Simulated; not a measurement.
# Ba2O5NaOs, a composed functional: a self-consistent calculation at fixed positions

Program: an electronic-structure code (development build), plane waves with its own PAW datasets. The cell is a crystal's, with a point defect. It was generated, and needn't be a real material.

## Input

Lengths are in Å, energies in eV and positions fractional. Keys for the starting density, mixing and convergence are left out.

```yaml
crystal:
  lattice:
    - [0.097698, 4.273127, 4.099807]
    - [4.167722, 0.168321, 4.029184]
    - [4.378393, 4.413175, -0.04235]
  atoms:
    - { symbol: Ba, position: [0.245878, 0.272053, 0.236569] }
    - { symbol: Ba, position: [0.768577, 0.766888, 0.7291] }
    - { symbol: O, position: [0.791734, 0.223497, 0.232408] }
    - { symbol: O, position: [0.191498, 0.782163, 0.266464] }
    - { symbol: O, position: [0.246226, 0.76033, 0.790311] }
    - { symbol: O, position: [0.238789, 0.200445, 0.791857] }
    - { symbol: O, position: [0.771127, 0.768981, 0.260596] }
    - { symbol: Na, position: [0.518172, 0.496871, 0.460472] }
    - { symbol: Os, position: [0.024766, 0.999948, 0.979186] }
kpoints:
  mp_grid: { grid: [4, 4, 4], shift: [0.5, 0.0, 0.5] }
magnetization:
  spin_polarized: false
scf:
  occupations: { method: fermi_dirac }
  lower_state_search: "off"
hamiltonian:
  pseudopotentials: { kind: paw }
  xc:
    exchange: { pbe: { weight: 1.0, kappa: 1.057, mu: 0.2036 } }
    correlation: pbesol
basis:
  ecutwfc: 420
```

## Result

- Free energy: -27609.3151 eV per cell, -3067.7017 eV per atom (its zero depends on the PAW datasets)
- Energy extrapolated to zero smearing: -27609.2190 eV per cell
- Valence electrons: 75
- k-points at the start of the run: 32
- Spin: not polarised

Electrons near each atom are the smooth valence density's integral over a sphere (radii in Å: Ba 1.40, O 0.95, Na 1.40, Os 1.40). The spheres may overlap, only waves up to 11 Å⁻¹ are summed, and the values aren't ionic charges.

| Atom | Electrons |
|---|---|
| Ba 1 | 7.37 |
| Ba 2 | 7.37 |
| O 3 | 5.66 |
| O 4 | 5.64 |
| O 5 | 5.74 |
| O 6 | 5.85 |
| O 7 | 5.64 |
| Na 8 | 8.63 |
| Os 9 | 16.05 |

Long-wave Fourier components of the smooth valence density, as its integral over the cell times exp(-iG·r), in electrons:

| h k l | d, Å | Re | Im |
|---|---|---|---|
| 0 0 1 | 4.981 | 7.05 | -6.44 |
| 1 1 1 | 4.913 | 8.73 | -7.47 |
| 1 0 0 | 4.773 | 9.91 | -6.11 |
| 0 1 0 | 4.664 | 8.84 | 5.54 |
| 1 0 1 | 4.250 | 23.5 | -5.28 |
| 0 1 1 | 4.215 | 12.9 | 1.48 |
| 1 1 0 | 4.085 | 13.8 | -1.15 |
| 1 1 2 | 3.108 | 18.3 | 3.76 |
| 1 0 -1 | 2.974 | 8.12 | -4.56 |
| 2 1 1 | 2.957 | 17.9 | -4.96 |
| 0 1 -1 | 2.933 | 17.7 | -4.95 |
| 1 2 1 | 2.893 | 9.18 | -0.07 |
| 1 -1 0 | 2.889 | 17.7 | -3.68 |
| 0 1 2 | 2.606 | -3.12 | -4.29 |

This state isn't known to be the ground state.
